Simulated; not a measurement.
# Fe4As4S4, a composed functional: a self-consistent calculation at fixed positions

Program: an electronic-structure code (development build), plane waves with its own PAW datasets. The cell is a slab in vacuum. It was generated, and needn't be a real material.

## Input

Lengths are in Å, energies in eV and positions fractional. Keys for the starting density, mixing and convergence are left out.

```yaml
crystal:
  lattice:
    - [5.513066, 0.0, 0.0]
    - [-0.121829, -5.709724, 0.0]
    - [0.0, 0.0, 14.690783]
  atoms:
    - { symbol: Fe, position: [0.002909, 0.191679, 0.094862], spin: 4.0 }
    - { symbol: Fe, position: [0.993876, 0.418303, 0.260797], spin: 4.0 }
    - { symbol: Fe, position: [0.522552, 0.69555, 0.100453], spin: 4.0 }
    - { symbol: Fe, position: [0.507969, 0.95077, 0.257811], spin: 4.0 }
    - { symbol: As, position: [0.626911, 0.302464, 0.054041] }
    - { symbol: As, position: [0.379192, 0.328739, 0.299676] }
    - { symbol: As, position: [0.876015, 0.79818, 0.054789] }
    - { symbol: As, position: [0.134319, 0.823921, 0.300112] }
    - { symbol: S, position: [0.380024, 0.049257, 0.118316] }
    - { symbol: S, position: [0.643248, 0.585172, 0.232452] }
    - { symbol: S, position: [0.129668, 0.545545, 0.127582] }
    - { symbol: S, position: [0.887416, 0.08536, 0.232483] }
kpoints:
  mp_grid: { grid: [3, 3, 1], shift: [0.5, 0.5, 0.0] }
magnetization:
  spin_polarized: true
scf:
  occupations: { method: fermi_dirac }
hamiltonian:
  pseudopotentials: { kind: paw }
  xc:
    exchange: { pbe: { weight: 1.0, kappa: 0.751, mu: 0.2704 } }
    correlation: { pbe: { weight: 1.0, beta: 0.0661 } }
basis:
  ecutwfc: 420
```

## Result

- Free energy: -41152.8693 eV per cell, -3429.4058 eV per atom (its zero depends on the PAW datasets)
- Energy extrapolated to zero smearing: -41152.7123 eV per cell
- Valence electrons: 148
- k-points at the start of the run: 5
- Spin: collinear
- Total spin moment of the cell: about 1.6 μB

Electrons near each atom are the smooth valence density's integral over a sphere (radii in Å: Fe 1.40, As 1.40, S 1.32). The spheres may overlap, only waves up to 11 Å⁻¹ are summed, and the values aren't ionic charges. The spin moments are the program's own, from other spheres that don't overlap.

| Atom | Electrons | Spin moment, μB |
|---|---|---|
| Fe 1 | 16.30 | 1.04 |
| Fe 2 | 16.52 | 0.75 |
| Fe 3 | 16.45 | 0.42 |
| Fe 4 | 16.25 | -0.86 |
| As 5 | 14.29 | -0.01 |
| As 6 | 14.23 | 0.03 |
| As 7 | 14.32 | -0.01 |
| As 8 | 14.18 | 0.00 |
| S 9 | 5.71 | 0.00 |
| S 10 | 5.71 | 0.00 |
| S 11 | 5.65 | 0.00 |
| S 12 | 5.86 | -0.01 |

Long-wave Fourier components of the smooth valence density, as its integral over the cell times exp(-iG·r), in electrons:

| h k l | d, Å | Re | Im |
|---|---|---|---|
| 0 0 1 | 14.691 | 52.1 | -107 |
| 0 0 2 | 7.345 | -30.5 | -38.6 |
| 0 1 0 | 5.710 | 0.77 | -2.40 |
| 1 0 0 | 5.512 | -0.05 | 2.91 |
| 0 1 1 | 5.322 | -1.53 | -0.62 |
| 0 1 -1 | 5.322 | 2.43 | 0.55 |
| 1 0 1 | 5.161 | -6.90 | 20.8 |
| 1 0 -1 | 5.161 | 7.48 | 20.0 |
| 0 0 3 | 4.897 | 22.0 | -4.21 |
| 0 1 2 | 4.508 | 0.54 | 1.04 |
| 0 1 -2 | 4.508 | -1.10 | 1.97 |
| 1 0 2 | 4.409 | 19.1 | 21.3 |
| 1 0 -2 | 4.409 | -17.5 | 21.0 |
| 1 -1 0 | 4.008 | -1.37 | 4.60 |

This state isn't known to be the ground state.
